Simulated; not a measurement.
# NiCl2, r2SCANh: a self-consistent calculation at fixed positions

Program: an electronic-structure code (development build), plane waves with its own PAW datasets. The cell matches entry 2310380 of the Crystallography Open Database, at 0.980 times its volume per atom.

## Input

Lengths are in Å, energies in eV and positions fractional. Keys for the starting density, mixing and convergence are left out.

```yaml
crystal:
  lattice:
    - [3.459336, 0.0, 0.0]
    - [-1.729668, 2.995876, 0.0]
    - [0.0, -1.997247, 5.760593]
  atoms:
    - { symbol: Ni, position: [0.0, 0.0, 0.0], spin: 2.0 }
    - { symbol: Cl, position: [0.2551, 0.5102, 0.7653] }
    - { symbol: Cl, position: [0.7449, 0.4898, 0.2347] }
kpoints:
  mp_grid: { grid: [4, 4, 2], shift: [0, 0, 0] }
magnetization:
  spin_polarized: true
scf:
  occupations: { method: fermi_dirac }
hamiltonian:
  pseudopotentials: { kind: paw }
  xc: r2scanh
basis:
  ecutwfc: 500
```

## Result

The hybrid ran on the mesh above. Its free energy and density were then corrected to a 6×6×3 mesh, by adding the change that an r2SCAN run showed between the two meshes.

- Free energy: -8014.7254 eV per cell, -2671.5751 eV per atom (its zero depends on the PAW datasets)
- Valence electrons: 32
- k-points at the start of the run: 14
- Spin: collinear
- Total spin moment of the cell: about 2.0 μB

Electrons near each atom are the smooth valence density's integral over a sphere (radii in Å: Ni 1.38, Cl 1.28). The spheres may overlap, only waves up to 11 Å⁻¹ are summed, and the values aren't ionic charges. The spin moments are the program's own, from other spheres that don't overlap.

| Atom | Electrons | Spin moment, μB |
|---|---|---|
| Ni 1 | 17.20 | 1.66 |
| Cl 2 | 6.29 | 0.15 |
| Cl 3 | 6.29 | 0.15 |

Long-wave Fourier components of the smooth valence density, as its integral over the cell times exp(-iG·r), in electrons:

| h k l | d, Å | Re | Im |
|---|---|---|---|
| 0 0 1 | 5.761 | 17.4 | 0.00 |
| 0 1 -1 | 2.952 | 13.1 | 0.00 |
| 1 0 0 | 2.952 | 13.1 | 0.00 |
| 1 -1 0 | 2.952 | 13.1 | 0.00 |
| 0 0 2 | 2.880 | 6.78 | 0.00 |
| 0 1 0 | 2.831 | 6.66 | 0.00 |
| 1 0 -1 | 2.831 | 6.66 | 0.00 |
| 1 -1 1 | 2.831 | 6.66 | 0.00 |
| 0 1 -2 | 2.462 | 17.0 | 0.00 |
| 1 0 1 | 2.462 | 17.0 | 0.00 |
| 1 -1 -1 | 2.462 | 17.0 | 0.00 |
| 0 1 1 | 2.264 | 10.8 | 0.00 |
| 1 0 -2 | 2.264 | 10.8 | 0.00 |
| 1 -1 2 | 2.264 | 10.8 | 0.00 |

This state isn't known to be the ground state.
